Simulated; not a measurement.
# Ba2CrNiN6, PBEsol +U: a self-consistent calculation at fixed positions

Program: an electronic-structure code (development build), plane waves with its own PAW datasets. The cell is a known structure type with other elements put in, at an estimated volume. It was generated, and needn't be a real material.

## Input

Lengths are in Å, energies in eV and positions fractional. Keys for the starting density, mixing and convergence are left out.

```yaml
crystal:
  lattice:
    - [0.0, 4.029251, 4.029251]
    - [4.029251, 0.0, 4.029251]
    - [4.029251, 4.029251, 0.0]
  atoms:
    - { symbol: Ba, position: [0.25, 0.25, 0.25] }
    - { symbol: Ba, position: [0.75, 0.75, 0.75] }
    - { symbol: Cr, position: [0.0, 0.0, 0.0], spin: 3.0 }
    - { symbol: Ni, position: [0.5, 0.5, 0.5], spin: 2.0 }
    - { symbol: "N", position: [0.7395, 0.2605, 0.2605] }
    - { symbol: "N", position: [0.2605, 0.7395, 0.2605] }
    - { symbol: "N", position: [0.2605, 0.7395, 0.7395] }
    - { symbol: "N", position: [0.7395, 0.2605, 0.7395] }
    - { symbol: "N", position: [0.2605, 0.2605, 0.7395] }
    - { symbol: "N", position: [0.7395, 0.7395, 0.2605] }
kpoints:
  mp_grid: { grid: [4, 4, 4], shift: [0.0, 0.0, 0.0] }
magnetization:
  spin_polarized: true
scf:
  occupations: { method: fermi_dirac }
hamiltonian:
  pseudopotentials: { kind: paw }
  xc: pbesol
  hubbard:
    projectors: all-electron-ortho-atomic
    sites:
      - { species: Cr, l: d, u_eff: 3.6 }
      - { species: Ni, l: d, u_eff: 5.46 }
    double_counting: amf
basis:
  ecutwfc: 420
```

## Result

- Free energy: -23146.9955 eV per cell, -2314.6996 eV per atom (its zero depends on the PAW datasets)
- Energy extrapolated to zero smearing: -23146.8802 eV per cell
- Valence electrons: 82
- k-points at the start of the run: 8
- Spin: collinear
- Total spin moment of the cell: about 3.9 μB

Electrons near each atom are the smooth valence density's integral over a sphere (radii in Å: Ba 1.40, Cr 1.40, Ni 1.38, N 1.02). The spheres may overlap, only waves up to 11 Å⁻¹ are summed, and the values aren't ionic charges. The spin moments are the program's own, from other spheres that don't overlap.

| Atom | Electrons | Spin moment, μB |
|---|---|---|
| Ba 1 | 7.43 | 0.07 |
| Ba 2 | 7.43 | 0.07 |
| Cr 3 | 13.60 | -1.54 |
| Ni 4 | 18.74 | -0.42 |
| N 5 | 4.59 | 0.78 |
| N 6 | 4.59 | 0.78 |
| N 7 | 4.59 | 0.78 |
| N 8 | 4.59 | 0.78 |
| N 9 | 4.59 | 0.78 |
| N 10 | 4.59 | 0.78 |

Long-wave Fourier components of the smooth valence density, as its integral over the cell times exp(-iG·r), in electrons:

| h k l | d, Å | Re | Im |
|---|---|---|---|
| 0 0 1 | 4.653 | -5.83 | 0.00 |
| 0 1 0 | 4.653 | -5.83 | 0.00 |
| 1 0 0 | 4.653 | -5.83 | 0.00 |
| 1 1 1 | 4.653 | -5.83 | 0.00 |
| 0 1 1 | 4.029 | 23.3 | 0.00 |
| 1 0 1 | 4.029 | 23.3 | 0.00 |
| 1 1 0 | 4.029 | 23.3 | 0.00 |
| 0 1 -1 | 2.849 | 21.9 | 0.00 |
| 1 0 -1 | 2.849 | 21.9 | 0.00 |
| 1 1 2 | 2.849 | 21.9 | 0.00 |
| 1 2 1 | 2.849 | 21.9 | 0.00 |
| 1 -1 0 | 2.849 | 21.9 | 0.00 |
| 2 1 1 | 2.849 | 21.9 | 0.00 |
| 0 1 2 | 2.430 | -3.72 | 0.00 |

This state isn't known to be the ground state.
